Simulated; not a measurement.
# Cu2As2Cr2, PBE +U: a self-consistent calculation at fixed positions

Program: an electronic-structure code (development build), plane waves with its own PAW datasets. The cell is a known structure type with other elements put in, at an estimated volume. It was generated, and needn't be a real material.

## Input

Lengths are in Å, energies in eV and positions fractional. Keys for the starting density, mixing and convergence are left out.

```yaml
crystal:
  lattice:
    - [3.802029, 0.0, 0.0]
    - [0.0, 3.802029, 0.0]
    - [0.0, 0.0, 5.987643]
  atoms:
    - { symbol: Cu, position: [0.0, 0.0, 0.0], spin: 1, spin_axis: [0.70369, 0.61295, 0.35933] }
    - { symbol: Cu, position: [0.5, 0.5, 0.0], spin: 1, spin_axis: [0.45518, -0.88426, 0.1044] }
    - { symbol: As, position: [0.5, 0.0, 0.665] }
    - { symbol: As, position: [0.0, 0.5, 0.335] }
    - { symbol: Cr, position: [0.5, 0.0, 0.25], spin: 3, spin_axis: [-0.13314, 0.72451, -0.67628] }
    - { symbol: Cr, position: [0.0, 0.5, 0.75], spin: 3, spin_axis: [-0.18032, 0.9835, 0.01432] }
kpoints:
  mp_grid: { grid: [5, 5, 3], shift: [0.0, 0.0, 0.5] }
magnetization:
  noncollinear: true
  spin_orbit: false
scf:
  occupations: { method: fermi_dirac, width: 0.0858 }
hamiltonian:
  pseudopotentials: { kind: paw }
  xc: pbe
  hubbard:
    projectors: all-electron-ortho-atomic
    sites:
      - { species: Cr, l: d, u: 6.98, j: 0.92 }
      - { species: Cu, l: d, u: 6.31, j: 0.99 }
basis:
  ecutwfc: 420
```

## Result

- Free energy: -29709.6112 eV per cell, -4951.6019 eV per atom (its zero depends on the PAW datasets)
- Energy extrapolated to zero smearing: -29709.5932 eV per cell
- Valence electrons: 96
- k-points at the start of the run: 75
- Spin: spinor wavefunctions
- Total spin moment of the cell: about (-1.4, 7.6, -2.9) μB

Electrons near each atom are the smooth valence density's integral over a sphere (radii in Å: Cu 1.40, As 1.40, Cr 1.40). The spheres may overlap, only waves up to 11 Å⁻¹ are summed, and the values aren't ionic charges. The spin moments are the program's own, under a smooth weight round each atom that overlaps its neighbours', so an atom can show some of a neighbour's spin and they needn't add up to the total.

| Atom | Electrons | Spin moment (x, y, z), μB |
|---|---|---|
| Cu 1 | 18.97 | -0.04, 0.22, -0.09 |
| Cu 2 | 18.97 | -0.04, 0.22, -0.09 |
| As 3 | 14.13 | 0.02, -0.12, 0.04 |
| As 4 | 14.13 | 0.02, -0.12, 0.04 |
| Cr 5 | 13.48 | -0.60, 3.36, -1.32 |
| Cr 6 | 13.48 | -0.61, 3.37, -1.28 |

Eigenvalues of the Hubbard occupation matrices (spin and orbital together):

- Cu 1 3d: 0.98 0.98 0.98 0.98 0.98 0.98 0.99 0.99 0.99 0.99
- Cu 2 3d: 0.98 0.98 0.98 0.98 0.98 0.98 0.99 0.99 0.99 0.99
- Cr 5 3d: 0.05 0.05 0.05 0.08 0.10 0.89 0.92 0.96 0.96 0.98
- Cr 6 3d: 0.05 0.05 0.05 0.08 0.10 0.89 0.92 0.96 0.96 0.98

Long-wave Fourier components of the smooth valence density, as its integral over the cell times exp(-iG·r), in electrons:

| h k l | d, Å | Re | Im |
|---|---|---|---|
| 0 0 1 | 5.988 | 21.7 | 0.00 |
| 0 1 1 | 3.210 | 0.00 | -1.65 |
| 0 1 -1 | 3.210 | 0.00 | 1.65 |
| 1 0 1 | 3.210 | 0.00 | 1.65 |
| 1 0 -1 | 3.210 | 0.00 | -1.65 |
| 0 0 2 | 2.994 | 0.60 | 0.00 |
| 1 1 0 | 2.688 | -8.39 | 0.00 |
| 1 -1 0 | 2.688 | -8.39 | 0.00 |
| 1 1 1 | 2.453 | 35.1 | 0.00 |
| 1 1 -1 | 2.453 | 35.1 | 0.00 |
| 1 -1 1 | 2.453 | 35.1 | 0.00 |
| 1 -1 -1 | 2.453 | 35.1 | 0.00 |
| 0 1 2 | 2.352 | 0.00 | -14.6 |
| 0 1 -2 | 2.352 | 0.00 | 14.6 |

This state isn't known to be the ground state.
